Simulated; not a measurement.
# SY, PBE0: a self-consistent calculation at fixed positions

Program: an electronic-structure code (development build), plane waves with its own PAW datasets. The cell is a known structure type with other elements put in, at an estimated volume. It was generated, and needn't be a real material.

## Input

Lengths are in Å, energies in eV and positions fractional. Keys for the starting density, mixing and convergence are left out.

```yaml
crystal:
  lattice:
    - [0.0, 2.734313, 2.734313]
    - [2.734313, 0.0, 2.734313]
    - [2.734313, 2.734313, 0.0]
  atoms:
    - { symbol: S, position: [0.0, 0.0, 0.0] }
    - { symbol: "Y", position: [0.5, 0.5, 0.5] }
kpoints:
  mp_grid: { grid: [3, 3, 3], shift: [0, 0, 0] }
magnetization:
  spin_polarized: false
scf:
  occupations: { method: cold, width: 0.0446 }
hamiltonian:
  pseudopotentials: { kind: paw }
  xc: pbe0
basis:
  ecutwfc: 420
```

## Result

The hybrid ran on the mesh above. Its free energy and density were then corrected to a 6×6×6 mesh, by adding the change that a PBE run showed between the two meshes.

- Free energy: -4757.8563 eV per cell, -2378.9281 eV per atom (its zero depends on the PAW datasets)
- Valence electrons: 17
- k-points at the start of the run: 4
- Spin: not polarised

Electrons near each atom are the smooth valence density's integral over a sphere (radii in Å: S 1.32, Y 1.40). The spheres may overlap, only waves up to 11 Å⁻¹ are summed, and the values aren't ionic charges.

| Atom | Electrons |
|---|---|
| S 1 | 5.57 |
| Y 2 | 8.95 |

Long-wave Fourier components of the smooth valence density, as its integral over the cell times exp(-iG·r), in electrons:

| h k l | d, Å | Re | Im |
|---|---|---|---|
| 0 0 1 | 3.157 | -2.64 | 0.00 |
| 0 1 0 | 3.157 | -2.64 | 0.00 |
| 1 0 0 | 3.157 | -2.64 | 0.00 |
| 1 1 1 | 3.157 | -2.64 | 0.00 |
| 0 1 1 | 2.734 | 6.88 | 0.00 |
| 1 0 1 | 2.734 | 6.88 | 0.00 |
| 1 1 0 | 2.734 | 6.88 | 0.00 |
| 0 1 -1 | 1.933 | 3.30 | 0.00 |
| 1 0 -1 | 1.933 | 3.30 | 0.00 |
| 1 1 2 | 1.933 | 3.30 | 0.00 |
| 1 2 1 | 1.933 | 3.30 | 0.00 |
| 1 -1 0 | 1.933 | 3.30 | 0.00 |
| 2 1 1 | 1.933 | 3.30 | 0.00 |
| 1 1 -1 | 1.649 | -1.62 | 0.00 |

A later search on this cell and these settings reached a state 38 meV per atom lower, so the state above isn't the ground state.
